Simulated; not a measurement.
# La2F2Zn2C2W2B6, PBE: a self-consistent calculation at fixed positions

Program: an electronic-structure code (development build), plane waves with its own PAW datasets. The cell is a stack of two films. It was generated, and needn't be a real material.

## Input

Lengths are in Å, energies in eV and positions fractional. Keys for the starting density, mixing and convergence are left out.

```yaml
crystal:
  lattice:
    - [3.846484, -0.019997, 0.030355]
    - [-0.022499, 4.260586, -0.029571]
    - [0.09999, -0.086574, 12.542327]
  atoms:
    - { symbol: La, position: [0.918755, 0.747561, 0.271327] }
    - { symbol: La, position: [0.412157, 0.237926, 0.464623] }
    - { symbol: F, position: [0.916434, 0.234073, 0.365873] }
    - { symbol: F, position: [0.387362, 0.750464, 0.366951] }
    - { symbol: Zn, position: [0.901167, 0.25406, 0.057535] }
    - { symbol: Zn, position: [0.397825, 0.743707, 0.054395] }
    - { symbol: C, position: [0.418015, 0.268787, 0.153449] }
    - { symbol: C, position: [0.917659, 0.743364, 0.572642] }
    - { symbol: W, position: [0.741757, 0.680282, 0.871856] }
    - { symbol: W, position: [0.188414, 0.159723, 0.761638] }
    - { symbol: B, position: [0.71067, 0.136332, 0.873036] }
    - { symbol: B, position: [0.188778, 0.441502, 0.940003] }
    - { symbol: B, position: [0.699822, 0.912315, 0.701691] }
    - { symbol: B, position: [0.190869, 0.676907, 0.752089] }
    - { symbol: B, position: [0.697456, 0.413069, 0.693519] }
    - { symbol: B, position: [0.167386, 0.932504, 0.93897] }
kpoints:
  mp_grid: { grid: [5, 4, 2], shift: [0.0, 0.5, 0.5] }
magnetization:
  spin_polarized: false
scf:
  occupations: { method: fermi_dirac }
  lower_state_search: "off"
hamiltonian:
  pseudopotentials: { kind: paw }
  xc: pbe
basis:
  ecutwfc: 420
```

## Result

- Free energy: -42954.1911 eV per cell, -2684.6369 eV per atom (its zero depends on the PAW datasets)
- Energy extrapolated to zero smearing: -42954.0802 eV per cell
- Valence electrons: 114
- k-points at the start of the run: 20
- Spin: not polarised

Electrons near each atom are the smooth valence density's integral over a sphere (radii in Å: La 1.40, F 0.96, Zn 1.40, C 1.06, W 1.40, B 1.15). The spheres may overlap, only waves up to 11 Å⁻¹ are summed, and the values aren't ionic charges.

| Atom | Electrons |
|---|---|
| La 1 | 8.29 |
| La 2 | 8.24 |
| F 3 | 6.81 |
| F 4 | 6.81 |
| Zn 5 | 11.62 |
| Zn 6 | 11.72 |
| C 7 | 3.35 |
| C 8 | 3.31 |
| W 9 | 13.17 |
| W 10 | 12.97 |
| B 11 | 3.14 |
| B 12 | 2.98 |
| B 13 | 2.85 |
| B 14 | 2.97 |
| B 15 | 2.63 |
| B 16 | 3.10 |

Long-wave Fourier components of the smooth valence density, as its integral over the cell times exp(-iG·r), in electrons:

| h k l | d, Å | Re | Im |
|---|---|---|---|
| 0 0 1 | 12.540 | 16.0 | 3.40 |
| 0 0 2 | 6.270 | 0.51 | 15.1 |
| 0 1 0 | 4.260 | 1.42 | 1.04 |
| 0 0 3 | 4.180 | 7.28 | -22.0 |
| 0 1 -1 | 4.051 | -4.70 | 2.84 |
| 0 1 1 | 4.017 | -1.42 | 7.43 |
| 1 0 0 | 3.846 | 4.63 | -0.42 |
| 1 0 1 | 3.693 | 1.28 | 5.32 |
| 1 0 -1 | 3.661 | 1.49 | 1.71 |
| 0 1 -2 | 3.546 | 1.71 | -0.77 |
| 0 1 2 | 3.502 | -9.51 | -1.18 |
| 1 0 2 | 3.302 | -11.0 | 2.22 |
| 1 0 -2 | 3.256 | -3.41 | -0.41 |
| 0 0 4 | 3.135 | -3.25 | -16.3 |

This state isn't known to be the ground state.
